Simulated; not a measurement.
# Ge2TmFe2Se2, r2SCAN: a self-consistent calculation at fixed positions

Program: an electronic-structure code (development build), plane waves with its own PAW datasets. The cell is a stack of two films. It was generated, and needn't be a real material.

## Input

Lengths are in Å, energies in eV and positions fractional. Keys for the starting density, mixing and convergence are left out.

```yaml
crystal:
  lattice:
    - [5.832145, 0.092596, -0.005129]
    - [0.580405, -3.952845, 0.01194]
    - [-0.005224, -0.019077, 6.357003]
  atoms:
    - { symbol: Ge, position: [0.093974, 0.535176, 0.300447] }
    - { symbol: Ge, position: [0.606932, 0.751228, 0.354983] }
    - { symbol: Tm, position: [0.718389, 0.278645, 0.063016] }
    - { symbol: Fe, position: [0.372375, 0.423134, 0.478653] }
    - { symbol: Fe, position: [0.333973, 0.904945, 0.201398] }
    - { symbol: Se, position: [0.494908, 0.657298, 0.809797] }
    - { symbol: Se, position: [0.025004, 0.612606, 0.798909] }
kpoints:
  mp_grid: { grid: [3, 5, 3], shift: [0.0, 0.0, 0.0] }
magnetization:
  spin_polarized: false
scf:
  occupations: { method: fermi_dirac }
  lower_state_search: standard
hamiltonian:
  pseudopotentials: { kind: paw }
  xc: r2scan
basis:
  ecutwfc: 500
```

## Result

- Free energy: -41451.2663 eV per cell, -5921.6095 eV per atom (its zero depends on the PAW datasets)
- Energy extrapolated to zero smearing: -41451.0135 eV per cell
- Valence electrons: 115
- k-points at the start of the run: 23
- Spin: not polarised

Electrons near each atom are the smooth valence density's integral over a sphere (radii in Å: Ge 1.40, Tm 1.40, Fe 1.40, Se 1.40). The spheres may overlap, only waves up to 11 Å⁻¹ are summed, and the values aren't ionic charges.

| Atom | Electrons |
|---|---|
| Ge 1 | 13.44 |
| Ge 2 | 13.92 |
| Tm 3 | 21.04 |
| Fe 4 | 16.21 |
| Fe 5 | 16.23 |
| Se 6 | 15.11 |
| Se 7 | 14.85 |

Long-wave Fourier components of the smooth valence density, as its integral over the cell times exp(-iG·r), in electrons:

| h k l | d, Å | Re | Im |
|---|---|---|---|
| 0 0 1 | 6.357 | 6.87 | -18.7 |
| 1 0 0 | 5.784 | -20.9 | -4.93 |
| 1 0 -1 | 4.283 | 8.92 | 12.3 |
| 1 0 1 | 4.273 | 1.95 | 27.3 |
| 0 1 0 | 3.962 | -31.3 | 15.8 |
| 1 1 0 | 3.486 | 6.95 | -1.57 |
| 0 1 1 | 3.371 | 2.36 | -20.6 |
| 0 1 -1 | 3.353 | 15.3 | 3.08 |
| 0 0 2 | 3.179 | -15.1 | 14.9 |
| 1 -1 0 | 3.087 | -21.1 | 7.72 |
| 1 1 1 | 3.061 | 9.34 | -9.53 |
| 1 1 -1 | 3.051 | 25.8 | -15.5 |
| 2 0 0 | 2.892 | 6.52 | -5.66 |
| 1 0 -2 | 2.788 | -16.0 | 15.4 |

This state isn't known to be the ground state.
